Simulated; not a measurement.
# Br6TlCs2, r2SCAN: a self-consistent calculation at fixed positions

Program: an electronic-structure code (development build), plane waves with its own PAW datasets. The cell is a known structure type with other elements put in, then strained and with its atoms displaced. It was generated, and needn't be a real material.

## Input

Lengths are in Å, energies in eV and positions fractional. Keys for the starting density, mixing and convergence are left out.

```yaml
crystal:
  lattice:
    - [0.140305, 5.170753, 5.258541]
    - [5.311277, 0.028935, 5.36991]
    - [5.372204, 5.34305, -0.031992]
  atoms:
    - { symbol: Br, position: [0.799171, 0.209158, 0.287138] }
    - { symbol: Br, position: [0.230105, 0.751019, 0.277943] }
    - { symbol: Br, position: [0.21187, 0.755467, 0.731583] }
    - { symbol: Br, position: [0.747622, 0.306325, 0.750133] }
    - { symbol: Br, position: [0.236208, 0.270438, 0.762085] }
    - { symbol: Br, position: [0.728288, 0.808383, 0.189358] }
    - { symbol: Tl, position: [0.016994, 0.998266, 0.020272] }
    - { symbol: Cs, position: [0.283909, 0.235502, 0.294782] }
    - { symbol: Cs, position: [0.726378, 0.717431, 0.785642] }
kpoints:
  mp_grid: { grid: [3, 3, 3], shift: [0.0, 0.0, 0.0] }
magnetization:
  spin_polarized: false
scf:
  occupations: { method: cold, width: 0.0728 }
  lower_state_search: "off"
hamiltonian:
  pseudopotentials: { kind: paw }
  xc: r2scan
basis:
  ecutwfc: 500
```

## Result

- Free energy: -39596.7123 eV per cell, -4399.6347 eV per atom (its zero depends on the PAW datasets)
- Energy extrapolated to zero smearing: -39596.7118 eV per cell
- Valence electrons: 73
- k-points at the start of the run: 14
- Spin: not polarised

Electrons near each atom are the smooth valence density's integral over a sphere (radii in Å: Br 1.40, Tl 1.40, Cs 1.40). The spheres may overlap, only waves up to 11 Å⁻¹ are summed, and the values aren't ionic charges.

| Atom | Electrons |
|---|---|
| Br 1 | 6.12 |
| Br 2 | 6.14 |
| Br 3 | 6.01 |
| Br 4 | 6.04 |
| Br 5 | 6.08 |
| Br 6 | 6.11 |
| Tl 7 | 11.35 |
| Cs 8 | 6.70 |
| Cs 9 | 6.71 |

Long-wave Fourier components of the smooth valence density, as its integral over the cell times exp(-iG·r), in electrons:

| h k l | d, Å | Re | Im |
|---|---|---|---|
| 0 0 1 | 6.200 | 9.94 | -0.66 |
| 1 1 1 | 6.150 | 10.6 | -3.21 |
| 0 1 0 | 6.103 | 11.0 | 0.17 |
| 1 0 0 | 5.934 | 11.6 | -1.06 |
| 1 1 0 | 5.328 | 8.72 | -1.24 |
| 0 1 1 | 5.268 | 8.20 | -4.26 |
| 1 0 1 | 5.238 | 7.37 | 2.92 |
| 1 1 2 | 3.788 | 8.05 | -2.24 |
| 0 1 -1 | 3.788 | 9.08 | 9.53 |
| 1 2 1 | 3.776 | 7.67 | -3.67 |
| 1 0 -1 | 3.717 | 8.54 | 3.35 |
| 2 1 1 | 3.685 | 6.45 | -4.11 |
| 1 -1 0 | 3.645 | 8.87 | -0.66 |
| 1 2 0 | 3.232 | 5.68 | 1.22 |

This state isn't known to be the ground state.
